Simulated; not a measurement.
# Au3Ge, a composed functional: a self-consistent calculation at fixed positions

Program: an electronic-structure code (development build), plane waves with its own PAW datasets. The cell is a known structure type with other elements put in, then strained and with its atoms displaced. It was generated, and needn't be a real material.

## Input

Lengths are in Å, energies in eV and positions fractional. Keys for the starting density, mixing and convergence are left out.

```yaml
crystal:
  lattice:
    - [4.231159, -0.012154, 0.068558]
    - [-0.012154, 4.081003, 0.003875]
    - [0.068558, 0.003875, 4.186886]
  atoms:
    - { symbol: Au, position: [0.053711, 0.552123, 0.486868] }
    - { symbol: Au, position: [0.540702, 0.982387, 0.448349] }
    - { symbol: Au, position: [0.491752, 0.533586, 0.003025] }
    - { symbol: Ge, position: [0.020242, 0.009899, 0.036755] }
kpoints:
  mp_grid: { grid: [4, 5, 4], shift: [0.5, 0.0, 0.5] }
magnetization:
  spin_polarized: false
scf:
  occupations: { method: gaussian, width: 0.2672 }
  lower_state_search: "off"
hamiltonian:
  pseudopotentials: { kind: paw }
  xc: { exchange: r2scan, correlation: pbe }
basis:
  ecutwfc: 500
```

## Result

- Free energy: -43786.3344 eV per cell, -10946.5836 eV per atom (its zero depends on the PAW datasets)
- Energy extrapolated to zero smearing: -43786.3006 eV per cell
- Valence electrons: 71
- k-points at the start of the run: 40
- Spin: not polarised

Electrons near each atom are the smooth valence density's integral over a sphere (radii in Å: Au 1.40, Ge 1.40). The spheres may overlap, only waves up to 11 Å⁻¹ are summed, and the values aren't ionic charges.

| Atom | Electrons |
|---|---|
| Au 1 | 17.89 |
| Au 2 | 17.95 |
| Au 3 | 17.90 |
| Ge 4 | 12.79 |

Long-wave Fourier components of the smooth valence density, as its integral over the cell times exp(-iG·r), in electrons:

| h k l | d, Å | Re | Im |
|---|---|---|---|
| 1 0 0 | 4.229 | -3.89 | -3.34 |
| 0 0 1 | 4.185 | -2.91 | -8.72 |
| 0 1 0 | 4.081 | -2.38 | 8.59 |
| 1 0 1 | 3.025 | -2.40 | 0.03 |
| 1 -1 0 | 2.945 | -1.67 | 6.67 |
| 1 1 0 | 2.928 | 0.27 | 5.16 |
| 1 0 -1 | 2.928 | -2.92 | -1.50 |
| 0 1 1 | 2.925 | -1.35 | -7.75 |
| 0 1 -1 | 2.919 | -2.60 | 1.60 |
| 1 -1 1 | 2.433 | 36.0 | 0.19 |
| 1 1 1 | 2.427 | 34.0 | -8.56 |
| 1 -1 -1 | 2.385 | 33.2 | -2.77 |
| 1 1 -1 | 2.373 | 32.1 | -11.3 |
| 2 0 0 | 2.115 | 27.9 | -9.74 |

This state isn't known to be the ground state.
